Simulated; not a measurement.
# TmRh2Ge2, PBE: a self-consistent calculation at fixed positions

Program: an electronic-structure code (development build), plane waves with its own PAW datasets. The cell is disordered. It was generated, and needn't be a real material.

## Input

Lengths are in Å, energies in eV and positions fractional. Keys for the starting density, mixing and convergence are left out.

```yaml
crystal:
  lattice:
    - [4.370249, 0.654944, -0.131486]
    - [0.904337, 4.080238, -0.550446]
    - [0.237059, -0.43081, 5.182342]
  atoms:
    - { symbol: Tm, position: [0.068152, 0.91005, 0.874744] }
    - { symbol: Rh, position: [0.669669, 0.619669, 0.100865] }
    - { symbol: Rh, position: [0.440734, 0.195763, 0.608327] }
    - { symbol: Ge, position: [0.889889, 0.339642, 0.464459] }
    - { symbol: Ge, position: [0.177487, 0.657914, 0.341297] }
kpoints:
  mp_grid: { grid: [5, 5, 4], shift: [0.5, 0.0, 0.5] }
magnetization:
  spin_polarized: false
scf:
  occupations: { method: fermi_dirac }
  lower_state_search: "off"
hamiltonian:
  pseudopotentials: { kind: paw }
  xc: pbe
basis:
  ecutwfc: 420
```

## Result

- Free energy: -34307.8701 eV per cell, -6861.5740 eV per atom (its zero depends on the PAW datasets)
- Energy extrapolated to zero smearing: -34307.6612 eV per cell
- Valence electrons: 85
- k-points at the start of the run: 50
- Spin: not polarised

Electrons near each atom are the smooth valence density's integral over a sphere (radii in Å: Tm 1.40, Rh 1.40, Ge 1.40). The spheres may overlap, only waves up to 11 Å⁻¹ are summed, and the values aren't ionic charges.

| Atom | Electrons |
|---|---|
| Tm 1 | 21.09 |
| Rh 2 | 16.33 |
| Rh 3 | 16.35 |
| Ge 4 | 13.38 |
| Ge 5 | 13.33 |

Long-wave Fourier components of the smooth valence density, as its integral over the cell times exp(-iG·r), in electrons:

| h k l | d, Å | Re | Im |
|---|---|---|---|
| 0 0 1 | 5.083 | -3.92 | 1.71 |
| 1 0 0 | 4.112 | 11.6 | -3.81 |
| 0 1 0 | 3.841 | -1.84 | 6.13 |
| 1 1 0 | 3.527 | 12.9 | -1.55 |
| 0 1 -1 | 3.443 | -2.34 | 1.73 |
| 1 0 1 | 3.333 | 11.9 | 7.05 |
| 1 1 -1 | 3.088 | 18.9 | -12.4 |
| 1 0 -1 | 3.075 | -2.72 | 3.06 |
| 0 1 1 | 2.788 | 17.1 | 42.8 |
| 1 1 1 | 2.738 | 2.60 | -3.83 |
| 0 0 2 | 2.541 | 8.84 | 8.10 |
| 1 -1 0 | 2.401 | -0.49 | -19.0 |
| 0 1 -2 | 2.368 | 9.35 | -17.7 |
| 1 -1 1 | 2.343 | 36.2 | 2.75 |

This state isn't known to be the ground state.
